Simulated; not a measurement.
# Li2V4O8, PBE +U: a self-consistent calculation at fixed positions

Program: an electronic-structure code (development build), plane waves with its own PAW datasets. The cell is a known structure type with other elements put in, at an estimated volume. It was generated, and needn't be a real material.

## Input

Lengths are in Å, energies in eV and positions fractional. Keys for the starting density, mixing and convergence are left out.

```yaml
crystal:
  lattice:
    - [0.0, 4.09887246, 4.09887246]
    - [4.09887246, 0.0, 4.09887246]
    - [4.09887246, 4.09887246, 0.0]
  atoms:
    - { symbol: Li, position: [0.125, 0.125, 0.125] }
    - { symbol: Li, position: [0.875, 0.875, 0.875] }
    - { symbol: V, position: [0.5, 0.5, 0.5], spin: 2.0 }
    - { symbol: V, position: [0.0, 0.5, 0.5], spin: 2.0 }
    - { symbol: V, position: [0.5, 0.5, 0.0], spin: 2.0 }
    - { symbol: V, position: [0.5, 0.0, 0.5], spin: 2.0 }
    - { symbol: O, position: [0.262, 0.262, 0.262] }
    - { symbol: O, position: [0.286, 0.738, 0.738] }
    - { symbol: O, position: [0.262, 0.262, 0.714] }
    - { symbol: O, position: [0.738, 0.286, 0.738] }
    - { symbol: O, position: [0.714, 0.262, 0.262] }
    - { symbol: O, position: [0.738, 0.738, 0.738] }
    - { symbol: O, position: [0.262, 0.714, 0.262] }
    - { symbol: O, position: [0.738, 0.738, 0.286] }
kpoints:
  mp_grid: { grid: [4, 4, 4], shift: [0.0, 0.0, 0.0] }
magnetization:
  spin_polarized: true
scf:
  occupations: { method: tetrahedron }
hamiltonian:
  pseudopotentials: { kind: paw }
  xc: pbe
  hubbard:
    projectors: all-electron-ortho-atomic
    sites: [{ species: V, l: d, u_eff: 2.12 }]
basis:
  ecutwfc: 420
```

## Result

- Free energy: -16603.8157 eV per cell, -1185.9868 eV per atom (its zero depends on the PAW datasets)
- Valence electrons: 106
- k-points at the start of the run: 36 (the crystal's symmetry wasn't imposed)
- Spin: collinear
- Total spin moment of the cell: about 6.0 μB

Electrons near each atom are the smooth valence density's integral over a sphere (radii in Å: Li 1.40, V 1.40, O 0.95). The spheres may overlap, only waves up to 11 Å⁻¹ are summed, and the values aren't ionic charges. The spin moments are the program's own, from other spheres that don't overlap.

| Atom | Electrons | Spin moment, μB |
|---|---|---|
| Li 1 | 3.69 | 0.01 |
| Li 2 | 3.69 | 0.01 |
| V 3 | 13.28 | 1.18 |
| V 4 | 13.28 | 1.18 |
| V 5 | 13.27 | 1.15 |
| V 6 | 13.28 | 1.18 |
| O 7 | 5.79 | -0.01 |
| O 8 | 5.79 | -0.01 |
| O 9 | 5.79 | -0.01 |
| O 10 | 5.79 | -0.01 |
| O 11 | 5.79 | -0.01 |
| O 12 | 5.79 | -0.01 |
| O 13 | 5.79 | -0.01 |
| O 14 | 5.79 | -0.01 |

Long-wave Fourier components of the smooth valence density, as its integral over the cell times exp(-iG·r), in electrons:

| h k l | d, Å | Re | Im |
|---|---|---|---|
| 0 0 1 | 4.733 | -22.4 | 0.00 |
| 0 1 0 | 4.733 | -22.4 | 0.00 |
| 1 0 0 | 4.733 | -22.4 | 0.00 |
| 1 1 1 | 4.733 | 22.4 | 0.00 |
| 0 1 -1 | 2.898 | 4.67 | 0.00 |
| 1 0 -1 | 2.898 | 4.67 | 0.00 |
| 1 1 2 | 2.898 | -4.67 | 0.00 |
| 1 2 1 | 2.898 | -4.65 | 0.00 |
| 1 -1 0 | 2.898 | 4.65 | 0.00 |
| 2 1 1 | 2.898 | -4.65 | 0.00 |
| 1 1 -1 | 2.472 | 15.2 | 0.00 |
| 1 2 0 | 2.472 | -15.3 | 0.00 |
| 1 2 2 | 2.472 | -15.3 | 0.00 |
| 2 1 0 | 2.472 | -15.3 | 0.00 |

This state isn't known to be the ground state.
